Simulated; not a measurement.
# Ni2Cr2O8, PBE +U: a self-consistent calculation at fixed positions

Program: an electronic-structure code (development build), plane waves with its own PAW datasets. The cell matches entry 1008082 of the Crystallography Open Database, at 0.989 times its volume per atom.

## Input

Lengths are in Å, energies in eV and positions fractional. Keys for the starting density, mixing and convergence are left out.

```yaml
crystal:
  lattice:
    - [2.73109292, 4.10361407, 0.0]
    - [2.73109292, -4.10361407, 0.0]
    - [0.0, 0.0, -6.12478225]
  atoms:
    - { symbol: Ni, position: [0.0, 0.0, 0.0] }
    - { symbol: Ni, position: [0.0, 0.0, 0.5] }
    - { symbol: Cr, position: [0.355, 0.645, 0.75] }
    - { symbol: Cr, position: [0.645, 0.355, 0.25] }
    - { symbol: O, position: [0.24, 0.76, 0.97] }
    - { symbol: O, position: [0.76, 0.24, 0.47] }
    - { symbol: O, position: [0.76, 0.24, 0.03] }
    - { symbol: O, position: [0.24, 0.76, 0.53] }
    - { symbol: O, position: [0.24, 0.28, 0.75] }
    - { symbol: O, position: [0.76, 0.72, 0.25] }
    - { symbol: O, position: [0.28, 0.24, 0.25] }
    - { symbol: O, position: [0.72, 0.76, 0.75] }
kpoints:
  mp_grid: { grid: [4, 4, 3], shift: [0.0, 0.0, 0.0] }
magnetization:
  spin_polarized: true
scf:
  occupations: { method: fermi_dirac }
hamiltonian:
  pseudopotentials: { kind: paw }
  xc: pbe
  hubbard:
    projectors: all-electron-ortho-atomic
    sites:
      - { species: Cr, l: d, u: 4.32, j: 0.42 }
      - { species: Ni, l: d, u: 7.3, j: 0.98 }
basis:
  ecutwfc: 420
```

## Result

- Free energy: -22960.2562 eV per cell, -1913.3547 eV per atom (its zero depends on the PAW datasets)
- Energy extrapolated to zero smearing: -22960.2561 eV per cell
- Valence electrons: 112
- k-points at the start of the run: 26 (the crystal's symmetry wasn't imposed)
- Spin: collinear
- Total spin moment of the cell: about 0.0 μB

Electrons near each atom are the smooth valence density's integral over a sphere (radii in Å: Ni 1.38, Cr 1.40, O 0.95). The spheres may overlap, only waves up to 11 Å⁻¹ are summed, and the values aren't ionic charges. The spin moments are the program's own, from other spheres that don't overlap.

| Atom | Electrons | Spin moment, μB |
|---|---|---|
| Ni 1 | 17.56 | -1.70 |
| Ni 2 | 17.56 | 1.70 |
| Cr 3 | 16.69 | 0.00 |
| Cr 4 | 16.69 | 0.00 |
| O 5 | 5.70 | -0.01 |
| O 6 | 5.70 | 0.01 |
| O 7 | 5.70 | -0.01 |
| O 8 | 5.70 | 0.01 |
| O 9 | 5.75 | 0.00 |
| O 10 | 5.75 | 0.00 |
| O 11 | 5.75 | 0.00 |
| O 12 | 5.75 | 0.00 |

Long-wave Fourier components of the smooth valence density, as its integral over the cell times exp(-iG·r), in electrons:

| h k l | d, Å | Re | Im |
|---|---|---|---|
| 0 1 0 | 4.547 | 17.1 | 0.00 |
| 1 0 0 | 4.547 | 17.1 | 0.00 |
| 1 -1 0 | 4.104 | 24.2 | 0.00 |
| 0 1 1 | 3.651 | -19.9 | 0.00 |
| 0 1 -1 | 3.651 | 19.9 | 0.00 |
| 1 0 1 | 3.651 | 19.9 | 0.00 |
| 1 0 -1 | 3.651 | -19.9 | 0.00 |
| 1 -1 1 | 3.409 | -23.3 | 0.00 |
| 1 -1 -1 | 3.409 | 23.3 | 0.00 |
| 0 0 2 | 3.062 | 7.09 | 0.00 |
| 1 1 0 | 2.731 | 42.7 | 0.00 |
| 0 1 2 | 2.540 | 36.5 | 0.00 |
| 0 1 -2 | 2.540 | 36.5 | 0.00 |
| 1 0 2 | 2.540 | 36.5 | 0.00 |

This state isn't known to be the ground state.
